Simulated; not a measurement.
# F12Ti2Rb4K2, r2SCAN: a self-consistent calculation at fixed positions

Program: an electronic-structure code (development build), plane waves with its own PAW datasets. The cell is disordered. It was generated, and needn't be a real material. It carries a charge of +2 e.

## Input

Lengths are in Å, energies in eV and positions fractional. Keys for the starting density, mixing and convergence are left out.

```yaml
crystal:
  lattice:
    - [6.547227, 0.226695, -0.662506]
    - [-0.11283, 8.811335, -0.565173]
    - [-0.823612, -0.46064, 6.358362]
  atoms:
    - { symbol: F, position: [0.643288, 0.076702, 0.372758] }
    - { symbol: F, position: [0.193366, 0.968849, 0.734384] }
    - { symbol: F, position: [0.902493, 0.389302, 0.568244] }
    - { symbol: F, position: [0.724099, 0.385613, 0.708131] }
    - { symbol: F, position: [0.520207, 0.797801, 0.295593] }
    - { symbol: F, position: [0.022885, 0.459721, 0.404878] }
    - { symbol: F, position: [0.423513, 0.882178, 0.902324] }
    - { symbol: F, position: [0.237046, 0.994102, 0.987167] }
    - { symbol: F, position: [0.777301, 0.641295, 0.119198] }
    - { symbol: F, position: [0.712854, 0.213302, 0.575765] }
    - { symbol: F, position: [0.968434, 0.211876, 0.607767] }
    - { symbol: F, position: [0.472541, 0.06015, 0.096376] }
    - { symbol: Ti, position: [0.622549, 0.003454, 0.705775] }
    - { symbol: Ti, position: [0.746805, 0.898074, 0.124935] }
    - { symbol: Rb, position: [0.914254, 0.729854, 0.565605] }
    - { symbol: Rb, position: [0.176247, 0.613462, 0.112376] }
    - { symbol: Rb, position: [0.876766, 0.264367, 0.064681] }
    - { symbol: Rb, position: [0.441227, 0.599751, 0.672835] }
    - { symbol: K, position: [0.201697, 0.002785, 0.361156] }
    - { symbol: K, position: [0.327011, 0.260851, 0.855228] }
kpoints:
  mp_grid: { grid: [3, 2, 3], shift: [0.0, 0.0, 0.5] }
magnetization:
  spin_polarized: false
scf:
  occupations: { method: cold, width: 0.0146 }
  lower_state_search: "off"
hamiltonian:
  pseudopotentials: { kind: paw }
  xc: r2scan
total_charge: 2
basis:
  ecutwfc: 500
```

## Result

- Free energy: -30913.1536 eV per cell, -1545.6577 eV per atom (its zero depends on the PAW datasets)
- Energy extrapolated to zero smearing: -30913.1537 eV per cell
- Valence electrons: 160
- k-points at the start of the run: 10
- Spin: not polarised

Electrons near each atom are the smooth valence density's integral over a sphere (radii in Å: F 0.96, Ti 1.40, Rb 1.40, K 1.40). The spheres may overlap, only waves up to 11 Å⁻¹ are summed, and the values aren't ionic charges.

| Atom | Electrons |
|---|---|
| F 1 | 6.69 |
| F 2 | 6.73 |
| F 3 | 6.66 |
| F 4 | 6.71 |
| F 5 | 6.67 |
| F 6 | 6.67 |
| F 7 | 6.75 |
| F 8 | 6.76 |
| F 9 | 6.66 |
| F 10 | 6.74 |
| F 11 | 6.75 |
| F 12 | 6.73 |
| Ti 13 | 10.39 |
| Ti 14 | 10.43 |
| Rb 15 | 7.48 |
| Rb 16 | 7.45 |
| Rb 17 | 7.46 |
| Rb 18 | 7.45 |
| K 19 | 7.88 |
| K 20 | 7.85 |

Long-wave Fourier components of the smooth valence density, as the integral over the cell of the density times exp(-iG·r), in electrons:

| h k l | d, Å | Re | Im |
|---|---|---|---|
| 0 1 0 | 8.752 | 28.2 | -3.53 |
| 1 0 0 | 6.409 | -4.26 | 16.2 |
| 0 0 1 | 6.203 | -2.72 | 8.68 |
| 0 1 -1 | 5.404 | -5.17 | 13.8 |
| 1 -1 0 | 5.177 | -32.8 | 4.78 |
| 1 1 0 | 5.164 | -17.5 | -17.8 |
| 1 0 -1 | 5.072 | -18.6 | -9.96 |
| 0 1 1 | 4.776 | 30.1 | 10.4 |
| 1 1 -1 | 4.602 | -19.6 | -17.3 |
| 0 2 0 | 4.376 | 13.3 | 3.51 |
| 1 -1 -1 | 4.202 | 2.46 | -6.41 |
| 1 0 1 | 4.023 | -11.2 | -18.6 |
| 0 2 -1 | 3.818 | 11.5 | 4.36 |
| 1 -1 1 | 3.781 | 18.4 | -6.47 |

This state isn't known to be the ground state.
